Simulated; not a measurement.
# Pr2Pt4, a composed functional: a self-consistent calculation at fixed positions

Program: an electronic-structure code (development build), plane waves with its own PAW datasets. The cell matches entry 1538203 of the Crystallography Open Database, at 1.020 times its volume per atom.

## Input

Lengths are in Å, energies in eV and positions fractional. Keys for the starting density, mixing and convergence are left out.

```yaml
crystal:
  lattice:
    - [0.0, 3.879636, 3.879636]
    - [3.879636, 0.0, 3.879636]
    - [3.879636, 3.879636, 0.0]
  atoms:
    - { symbol: Pr, position: [0.0, 0.0, 0.0] }
    - { symbol: Pr, position: [0.25, 0.25, 0.25] }
    - { symbol: Pt, position: [0.625, 0.625, 0.625] }
    - { symbol: Pt, position: [0.125, 0.625, 0.625] }
    - { symbol: Pt, position: [0.625, 0.625, 0.125] }
    - { symbol: Pt, position: [0.625, 0.125, 0.625] }
kpoints:
  mp_grid: { grid: [4, 4, 4], shift: [0.0, 0.0, 0.0] }
magnetization:
  spin_polarized: false
scf:
  occupations: { method: fermi_dirac }
  lower_state_search: "off"
hamiltonian:
  pseudopotentials: { kind: paw }
  xc: { exchange: rpw86, correlation: pbe }
basis:
  ecutwfc: 420
```

## Result

- Free energy: -64396.6032 eV per cell, -10732.7672 eV per atom (its zero depends on the PAW datasets)
- Energy extrapolated to zero smearing: -64396.1808 eV per cell
- Valence electrons: 98
- k-points at the start of the run: 8
- Spin: not polarised

Electrons near each atom are the smooth valence density's integral over a sphere (radii in Å: Pr 1.40, Pt 1.40). The spheres may overlap, only waves up to 11 Å⁻¹ are summed, and the values aren't ionic charges.

| Atom | Electrons |
|---|---|
| Pr 1 | 10.49 |
| Pr 2 | 10.49 |
| Pt 3 | 17.07 |
| Pt 4 | 17.07 |
| Pt 5 | 17.07 |
| Pt 6 | 17.07 |

Long-wave Fourier components of the smooth valence density, as its integral over the cell times exp(-iG·r), in electrons:

| h k l | d, Å | Re | Im |
|---|---|---|---|
| 0 0 1 | 4.480 | -11.5 | 11.5 |
| 0 1 0 | 4.480 | -11.5 | 11.5 |
| 1 0 0 | 4.480 | -11.5 | 11.5 |
| 1 1 1 | 4.480 | -11.5 | -11.5 |
| 0 1 -1 | 2.743 | 9.59 | 0.00 |
| 1 0 -1 | 2.743 | 9.59 | 0.00 |
| 1 1 2 | 2.743 | 9.59 | 0.00 |
| 1 2 1 | 2.743 | 9.59 | 0.00 |
| 1 -1 0 | 2.743 | 9.59 | 0.00 |
| 2 1 1 | 2.743 | 9.59 | 0.00 |
| 0 1 2 | 2.340 | 15.1 | 15.1 |
| 0 2 1 | 2.340 | 15.1 | 15.1 |
| 1 0 2 | 2.340 | 15.1 | 15.1 |
| 1 1 -1 | 2.340 | 15.1 | -15.1 |

This state isn't known to be the ground state.
